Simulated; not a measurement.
# Si2Ti5PB, a composed functional: a self-consistent calculation at fixed positions

Program: an electronic-structure code (development build), plane waves with its own PAW datasets. The cell is a crystal's, with a point defect. It was generated, and needn't be a real material.

## Input

Lengths are in Å, energies in eV and positions fractional. Keys for the starting density, mixing and convergence are left out.

```yaml
crystal:
  lattice:
    - [3.114397, 5.991013, -0.032571]
    - [-3.471689, 6.197296, -0.05509]
    - [0.011051, -0.024836, 3.330932]
  atoms:
    - { symbol: Si, position: [0.316689, 0.350037, 0.529254] }
    - { symbol: Si, position: [0.683438, 0.65458, 0.494888] }
    - { symbol: Ti, position: [0.582765, 0.41631, 0.982165] }
    - { symbol: P, position: [0.409206, 0.976254, 0.996194] }
    - { symbol: Ti, position: [0.994415, 0.605004, 0.9853] }
    - { symbol: Ti, position: [0.237452, 0.758246, 0.520467] }
    - { symbol: Ti, position: [0.754541, 0.017917, 0.504849] }
    - { symbol: Ti, position: [0.02245, 0.237264, 0.524709] }
    - { symbol: B, position: [0.994284, 0.997784, 0.030225] }
kpoints:
  mp_grid: { grid: [2, 2, 4], shift: [0, 0, 0] }
magnetization:
  spin_polarized: false
scf:
  occupations: { method: methfessel_paxton, width: 0.2448 }
hamiltonian:
  pseudopotentials: { kind: paw }
  xc: { exchange: pbe, correlation: pbe, exx: { coeff: 0.438 } }
total_charge: 1
basis:
  ecutwfc: 420
```

## Result

The hybrid ran on the mesh above. Its free energy and density were then corrected to a 3×3×5 mesh, by adding the change that a PBE run showed between the two meshes.

- Free energy: -14698.0068 eV per cell, -1633.1119 eV per atom (its zero depends on the PAW datasets)
- Valence electrons: 75
- k-points at the start of the run: 12
- Spin: not polarised

Electrons near each atom are the smooth valence density's integral over a sphere (radii in Å: Si 1.40, Ti 1.40, P 1.39, B 1.15). The spheres may overlap, only waves up to 11 Å⁻¹ are summed, and the values aren't ionic charges.

| Atom | Electrons |
|---|---|
| Si 1 | 3.62 |
| Si 2 | 3.55 |
| Ti 3 | 10.76 |
| P 4 | 4.32 |
| Ti 5 | 10.87 |
| Ti 6 | 10.96 |
| Ti 7 | 10.86 |
| Ti 8 | 10.83 |
| B 9 | 2.82 |

Long-wave Fourier components of the smooth valence density, as its integral over the cell times exp(-iG·r), in electrons:

| h k l | d, Å | Re | Im |
|---|---|---|---|
| 1 1 0 | 6.085 | 9.83 | 4.03 |
| 0 1 0 | 5.939 | -2.62 | 0.59 |
| 1 0 0 | 5.645 | 9.58 | 2.04 |
| 1 2 0 | 3.550 | -7.04 | 2.15 |
| 2 1 0 | 3.363 | -16.6 | -3.65 |
| 0 0 1 | 3.331 | -6.93 | 4.09 |
| 1 -1 0 | 3.289 | -6.35 | 1.75 |
| 2 2 0 | 3.042 | 3.29 | -1.43 |
| 0 2 0 | 2.969 | 0.53 | -2.18 |
| 1 1 -1 | 2.939 | -5.43 | 2.17 |
| 0 1 -1 | 2.921 | -15.7 | 2.93 |
| 1 1 1 | 2.904 | -4.83 | 3.64 |
| 0 1 1 | 2.890 | -14.8 | 0.53 |
| 1 0 -1 | 2.870 | -6.63 | 2.94 |

This state isn't known to be the ground state.
